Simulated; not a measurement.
# Se2Na2Cu2, PBEsol +U with spin-orbit coupling: a self-consistent calculation at fixed positions

Program: an electronic-structure code (development build), plane waves with its own PAW datasets. The cell is strained, with displaced atoms. It was generated, and needn't be a real material.

## Input

Lengths are in Å, energies in eV and positions fractional. Keys for the starting density, mixing and convergence are left out.

```yaml
crystal:
  lattice:
    - [3.987702, -0.001392, 0.001042]
    - [-0.001392, 3.988339, 0.003034]
    - [0.001733, 0.005047, 6.636851]
  atoms:
    - { symbol: Se, position: [0.250919, 0.24324, 0.73385] }
    - { symbol: Se, position: [0.818169, 0.840438, 0.280145] }
    - { symbol: Na, position: [0.247517, 0.173997, 0.141153] }
    - { symbol: Na, position: [0.74455, 0.738942, 0.866524] }
    - { symbol: Cu, position: [0.799607, 0.286119, 0.504929], spin: 1, spin_axis: [0.00026, 0.00076, 1.0] }
    - { symbol: Cu, position: [0.271088, 0.723146, 0.506042], spin: 1, spin_axis: [0.00026, 0.00076, 1.0] }
kpoints:
  mp_grid: { grid: [5, 5, 3], shift: [0.0, 0.0, 0.0] }
magnetization:
  noncollinear: true
  spin_orbit: true
scf:
  occupations: { method: fermi_dirac }
hamiltonian:
  pseudopotentials: { kind: paw_fr }
  xc: pbesol
  hubbard:
    projectors: all-electron-ortho-atomic
    sites: [{ species: Cu, l: d, u_eff: 3.9 }]
basis:
  ecutwfc: 420
```

## Result

- Free energy: -26980.9219 eV per cell, -4496.8203 eV per atom (its zero depends on the PAW datasets)
- Energy extrapolated to zero smearing: -26980.9207 eV per cell
- Valence electrons: 88
- k-points at the start of the run: 75
- Spin: spinor wavefunctions, with every site's spin moment under 0.01 μB

Electrons near each atom are the smooth valence density's integral over a sphere (radii in Å: Se 1.40, Na 1.40, Cu 1.40). The spheres may overlap, only waves up to 11 Å⁻¹ are summed, and the values aren't ionic charges.

| Atom | Electrons |
|---|---|
| Se 1 | 15.20 |
| Se 2 | 15.25 |
| Na 3 | 8.55 |
| Na 4 | 8.35 |
| Cu 5 | 18.70 |
| Cu 6 | 18.63 |

Eigenvalues of the Hubbard occupation matrices (spin and orbital together):

- Cu 5 3d: 0.98 0.98 0.99 0.99 0.99 0.99 0.99 0.99 0.99 0.99
- Cu 6 3d: 0.98 0.98 0.99 0.99 0.99 0.99 0.99 0.99 0.99 0.99

Long-wave Fourier components of the smooth valence density, as the integral over the cell of the density times exp(-iG·r), in electrons:

| h k l | d, Å | Re | Im |
|---|---|---|---|
| 0 0 1 | 6.637 | -29.3 | 1.15 |
| 0 1 0 | 3.988 | 3.91 | -1.00 |
| 1 0 0 | 3.988 | 7.93 | -1.78 |
| 0 1 1 | 3.421 | 17.9 | -8.95 |
| 1 0 1 | 3.419 | 8.13 | -5.06 |
| 1 0 -1 | 3.417 | -15.5 | 5.13 |
| 0 1 -1 | 3.416 | -4.88 | 8.72 |
| 0 0 2 | 3.318 | 5.95 | -0.02 |
| 1 -1 0 | 2.821 | 5.40 | 3.27 |
| 1 1 0 | 2.819 | -1.90 | -2.09 |
| 1 -1 -1 | 2.597 | 31.8 | -6.89 |
| 1 1 1 | 2.596 | -24.0 | -1.34 |
| 1 -1 1 | 2.595 | 31.1 | -7.71 |
| 1 1 -1 | 2.593 | -37.7 | 6.71 |

This state isn't known to be the ground state.
